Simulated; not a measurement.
# F3KMn, PBE with spin-orbit coupling: a self-consistent calculation at fixed positions

Program: an electronic-structure code (development build), plane waves with its own PAW datasets. The cell is strained, with displaced atoms. It was generated, and needn't be a real material.

## Input

Lengths are in Å, energies in eV and positions fractional. Keys for the starting density, mixing and convergence are left out.

```yaml
crystal:
  lattice:
    - [4.14537, -0.091137, 0.086207]
    - [-0.091137, 4.168181, 0.026397]
    - [0.086207, 0.026397, 4.147678]
  atoms:
    - { symbol: F, position: [0.496263, 0.992404, 0.023316] }
    - { symbol: F, position: [0.018303, 0.500146, 0.045876] }
    - { symbol: F, position: [0.015035, 0.027561, 0.500235] }
    - { symbol: K, position: [0.491344, 0.530012, 0.48552] }
    - { symbol: Mn, position: [0.019622, 0.999807, 0.986972], spin: 4.5, spin_axis: [0.57427, -0.12828, -0.80855] }
kpoints:
  mp_grid: { grid: [4, 4, 4], shift: [0.5, 0.0, 0.0] }
magnetization:
  noncollinear: true
  spin_orbit: true
scf:
  occupations: { method: gaussian, width: 0.0461 }
hamiltonian:
  pseudopotentials: { kind: paw_fr }
  xc: pbe
basis:
  ecutwfc: 420
```

## Result

- Free energy: -7866.1401 eV per cell, -1573.2280 eV per atom (its zero depends on the PAW datasets)
- Energy extrapolated to zero smearing: -7866.1401 eV per cell
- Valence electrons: 45
- k-points at the start of the run: 64
- Spin: spinor wavefunctions
- Total spin moment of the cell: about (2.9, -0.6, -4.0) μB

Electrons near each atom are the smooth valence density's integral over a sphere (radii in Å: F 0.96, K 1.40, Mn 1.40). The spheres may overlap, only waves up to 11 Å⁻¹ are summed, and the values aren't ionic charges. The spin moments are the program's own, under a smooth weight round each atom that overlaps its neighbours', so an atom can show some of a neighbour's spin and they needn't add up to the total.

| Atom | Electrons | Spin moment (x, y, z), μB |
|---|---|---|
| F 1 | 6.73 | 0.21, -0.05, -0.29 |
| F 2 | 6.73 | 0.19, -0.04, -0.27 |
| F 3 | 6.73 | 0.20, -0.05, -0.29 |
| K 4 | 7.83 | 0.00, 0.00, 0.00 |
| Mn 5 | 14.34 | 2.46, -0.55, -3.46 |

Long-wave Fourier components of the smooth valence density, as its integral over the cell times exp(-iG·r), in electrons:

| h k l | d, Å | Re | Im |
|---|---|---|---|
| 0 1 0 | 4.165 | 11.9 | 0.44 |
| 0 0 1 | 4.145 | 11.5 | -2.30 |
| 1 0 0 | 4.140 | 11.7 | -3.28 |
| 1 -1 0 | 3.003 | 9.65 | 1.13 |
| 1 0 1 | 2.993 | 9.40 | -0.65 |
| 0 1 1 | 2.959 | 9.98 | 2.36 |
| 0 1 -1 | 2.917 | 9.63 | -1.75 |
| 1 1 0 | 2.873 | 9.28 | -3.07 |
| 1 0 -1 | 2.869 | 9.34 | -1.72 |
| 1 -1 1 | 2.456 | -8.84 | 0.63 |
| 1 -1 -1 | 2.409 | -9.34 | -4.25 |
| 1 1 1 | 2.405 | -8.73 | 3.33 |
| 1 1 -1 | 2.320 | -8.66 | -1.51 |
| 0 2 0 | 2.082 | 23.2 | -2.16 |

This state isn't known to be the ground state.
